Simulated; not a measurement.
# Fe2As4Co2Pt4Cr2, PBE: a self-consistent calculation at fixed positions

Program: an electronic-structure code (development build), plane waves with its own PAW datasets. The cell is a stack of two films. It was generated, and needn't be a real material.

## Input

Lengths are in Å, energies in eV and positions fractional. Keys for the starting density, mixing and convergence are left out.

```yaml
crystal:
  lattice:
    - [4.769269, 0.063358, 0.14574]
    - [0.043627, 3.332518, 0.013454]
    - [0.399683, 0.053585, 13.699437]
  atoms:
    - { symbol: Fe, position: [0.971065, 0.114344, 0.385234] }
    - { symbol: Fe, position: [0.475704, 0.60453, 0.172349] }
    - { symbol: As, position: [0.325434, 0.09879, 0.034745] }
    - { symbol: As, position: [0.593787, 0.094852, 0.31368] }
    - { symbol: As, position: [0.103812, 0.600788, 0.244362] }
    - { symbol: As, position: [0.827751, 0.589291, 0.101412] }
    - { symbol: Co, position: [0.163693, 0.244684, 0.520045] }
    - { symbol: Co, position: [0.163531, 0.251329, 0.774658] }
    - { symbol: Pt, position: [0.651478, 0.748269, 0.521596] }
    - { symbol: Pt, position: [0.656667, 0.756563, 0.777359] }
    - { symbol: Pt, position: [0.669212, 0.248097, 0.644628] }
    - { symbol: Pt, position: [0.660057, 0.230665, 0.900251] }
    - { symbol: Cr, position: [0.141276, 0.744813, 0.63883] }
    - { symbol: Cr, position: [0.15858, 0.751684, 0.897033] }
kpoints:
  mp_grid: { grid: [4, 5, 2], shift: [0.0, 0.0, 0.0] }
magnetization:
  spin_polarized: false
scf:
  occupations: { method: fermi_dirac }
  lower_state_search: "off"
hamiltonian:
  pseudopotentials: { kind: paw }
  xc: pbe
basis:
  ecutwfc: 420
```

## Result

- Free energy: -95474.7213 eV per cell, -6819.6229 eV per atom (its zero depends on the PAW datasets)
- Energy extrapolated to zero smearing: -95474.3713 eV per cell
- Valence electrons: 226
- k-points at the start of the run: 22
- Spin: not polarised

Electrons near each atom are the smooth valence density's integral over a sphere (radii in Å: Fe 1.40, As 1.40, Co 1.39, Pt 1.40, Cr 1.40). The spheres may overlap, only waves up to 11 Å⁻¹ are summed, and the values aren't ionic charges.

| Atom | Electrons |
|---|---|
| Fe 1 | 16.02 |
| Fe 2 | 17.02 |
| As 3 | 14.18 |
| As 4 | 14.13 |
| As 5 | 14.56 |
| As 6 | 14.72 |
| Co 7 | 16.74 |
| Co 8 | 16.72 |
| Pt 9 | 17.17 |
| Pt 10 | 17.49 |
| Pt 11 | 17.50 |
| Pt 12 | 17.32 |
| Cr 13 | 13.41 |
| Cr 14 | 13.36 |

Long-wave Fourier components of the smooth valence density, as its integral over the cell times exp(-iG·r), in electrons:

| h k l | d, Å | Re | Im |
|---|---|---|---|
| 0 0 1 | 13.681 | -6.39 | 16.8 |
| 0 0 2 | 6.840 | -10.2 | -6.19 |
| 1 0 0 | 4.762 | -2.60 | 4.20 |
| 1 0 1 | 4.583 | -14.9 | -7.04 |
| 0 0 3 | 4.560 | -16.1 | 9.12 |
| 1 0 -1 | 4.416 | -13.4 | -6.02 |
| 1 0 2 | 4.022 | -0.19 | 8.36 |
| 1 0 -2 | 3.803 | 5.28 | -14.1 |
| 0 0 4 | 3.420 | -4.31 | -15.6 |
| 1 0 3 | 3.396 | 10.6 | -5.28 |
| 0 1 0 | 3.332 | 1.41 | -7.12 |
| 0 1 1 | 3.242 | -4.43 | 18.7 |
| 0 1 -1 | 3.232 | -20.7 | 3.55 |
| 1 0 -3 | 3.200 | -2.06 | 11.6 |

This state isn't known to be the ground state.
